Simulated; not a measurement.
# Mo2Ir4, r2SCAN: a self-consistent calculation at fixed positions

Program: an electronic-structure code (development build), plane waves with its own PAW datasets. The cell is a known structure type with other elements put in, at an estimated volume. It was generated, and needn't be a real material.

## Input

Lengths are in Å, energies in eV and positions fractional. Keys for the starting density, mixing and convergence are left out.

```yaml
crystal:
  lattice:
    - [0.0, 3.561056, 3.561056]
    - [3.561056, 0.0, 3.561056]
    - [3.561056, 3.561056, 0.0]
  atoms:
    - { symbol: Mo, position: [0.0, 0.0, 0.0] }
    - { symbol: Mo, position: [0.25, 0.25, 0.25] }
    - { symbol: Ir, position: [0.625, 0.625, 0.625] }
    - { symbol: Ir, position: [0.125, 0.625, 0.625] }
    - { symbol: Ir, position: [0.625, 0.625, 0.125] }
    - { symbol: Ir, position: [0.625, 0.125, 0.625] }
kpoints:
  mp_grid: { grid: [5, 5, 5], shift: [0.0, 0.0, 0.0] }
magnetization:
  spin_polarized: false
scf:
  occupations: { method: fermi_dirac }
  lower_state_search: "off"
hamiltonian:
  pseudopotentials: { kind: paw }
  xc: r2scan
basis:
  ecutwfc: 500
```

## Result

- Free energy: -57728.7874 eV per cell, -9621.4646 eV per atom (its zero depends on the PAW datasets)
- Energy extrapolated to zero smearing: -57728.6867 eV per cell
- Valence electrons: 96
- k-points at the start of the run: 10
- Spin: not polarised

Electrons near each atom are the smooth valence density's integral over a sphere (radii in Å: Mo 1.40, Ir 1.40). The spheres may overlap, only waves up to 11 Å⁻¹ are summed, and the values aren't ionic charges.

| Atom | Electrons |
|---|---|
| Mo 1 | 12.42 |
| Mo 2 | 12.42 |
| Ir 3 | 16.53 |
| Ir 4 | 16.53 |
| Ir 5 | 16.53 |
| Ir 6 | 16.53 |

Long-wave Fourier components of the smooth valence density, as its integral over the cell times exp(-iG·r), in electrons:

| h k l | d, Å | Re | Im |
|---|---|---|---|
| 0 1 0 | 4.112 | -7.88 | 7.88 |
| 1 0 0 | 4.112 | -7.88 | 7.88 |
| 1 1 1 | 4.112 | -7.88 | -7.88 |
| 0 0 1 | 4.112 | -7.88 | 7.88 |
| 1 -1 0 | 2.518 | 12.3 | 0.00 |
| 1 2 1 | 2.518 | 12.3 | 0.00 |
| 2 1 1 | 2.518 | 12.3 | 0.00 |
| 0 1 -1 | 2.518 | 12.3 | 0.00 |
| 1 0 -1 | 2.518 | 12.3 | 0.00 |
| 1 1 2 | 2.518 | 12.3 | 0.00 |
| 1 2 0 | 2.147 | 14.0 | 14.0 |
| 1 -1 1 | 2.147 | 14.0 | -14.0 |
| 1 -1 -1 | 2.147 | 14.0 | 14.0 |
| 2 1 0 | 2.147 | 14.0 | 14.0 |

This state isn't known to be the ground state.
